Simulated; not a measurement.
# I2O6Li2, r2SCAN: a self-consistent calculation at fixed positions

Program: an electronic-structure code (development build), plane waves with its own PAW datasets. The cell is a slab in vacuum. It was generated, and needn't be a real material.

## Input

Lengths are in Å, energies in eV and positions fractional. Keys for the starting density, mixing and convergence are left out.

```yaml
crystal:
  lattice:
    - [5.527698, 0.0, 0.0]
    - [0.30961, 5.247713, 0.0]
    - [0.0, 0.0, 20.21522287]
  atoms:
    - { symbol: I, position: [0.403618, 0.246725, 0.42328291] }
    - { symbol: I, position: [0.897403, 0.774463, 0.49795999] }
    - { symbol: O, position: [0.739195, 0.005583, 0.42261376] }
    - { symbol: O, position: [0.072256, 0.506574, 0.42047521] }
    - { symbol: O, position: [0.712884, 0.021134, 0.57769061] }
    - { symbol: O, position: [0.562285, 0.511376, 0.50405063] }
    - { symbol: O, position: [0.2242, 0.011599, 0.5004657] }
    - { symbol: O, position: [0.042501, 0.520661, 0.57860055] }
    - { symbol: Li, position: [0.372333, 0.275122, 0.57926731] }
    - { symbol: Li, position: [0.372521, 0.771299, 0.57952479] }
kpoints:
  mp_grid: { grid: [3, 4, 1], shift: [0.5, 0.0, 0.0] }
magnetization:
  spin_polarized: false
scf:
  occupations: { method: methfessel_paxton, width: 0.0172 }
  lower_state_search: "off"
hamiltonian:
  pseudopotentials: { kind: paw }
  xc: r2scan
efield:
  axis: 3
  dipole_correction: true
basis:
  ecutwfc: 500
```

## Result

- Free energy: -18862.4321 eV per cell, -1886.2432 eV per atom (its zero depends on the PAW datasets)
- Energy extrapolated to zero smearing: -18862.4321 eV per cell
- Valence electrons: 76
- k-points at the start of the run: 7
- Spin: not polarised

Electrons near each atom are the smooth valence density's integral over a sphere (radii in Å: I 1.40, O 0.95, Li 1.40). The spheres may overlap, only waves up to 11 Å⁻¹ are summed, and the values aren't ionic charges.

| Atom | Electrons |
|---|---|
| I 1 | 14.70 |
| I 2 | 14.72 |
| O 3 | 5.53 |
| O 4 | 5.45 |
| O 5 | 5.42 |
| O 6 | 5.42 |
| O 7 | 5.49 |
| O 8 | 5.45 |
| Li 9 | 2.62 |
| Li 10 | 2.60 |

Long-wave Fourier components of the smooth valence density, as the integral over the cell of the density times exp(-iG·r), in electrons:

| h k l | d, Å | Re | Im |
|---|---|---|---|
| 0 0 1 | 20.215 | -69.7 | -5.01 |
| 0 0 2 | 10.108 | 52.9 | 8.48 |
| 0 0 3 | 6.738 | -30.6 | -9.52 |
| 1 0 0 | 5.518 | 1.20 | 1.02 |
| 1 0 1 | 5.323 | -4.21 | 1.82 |
| 1 0 -1 | 5.323 | 0.81 | -4.64 |
| 0 1 0 | 5.248 | 2.23 | -0.17 |
| 0 1 1 | 5.079 | -8.27 | -1.58 |
| 0 1 -1 | 5.079 | 3.81 | -1.05 |
| 0 0 4 | 5.054 | 9.25 | 8.16 |
| 1 0 2 | 4.843 | 7.24 | -3.01 |
| 1 0 -2 | 4.843 | -1.21 | 7.87 |
| 0 1 2 | 4.657 | 12.5 | 5.75 |
| 0 1 -2 | 4.657 | -8.06 | 4.73 |

This state isn't known to be the ground state.
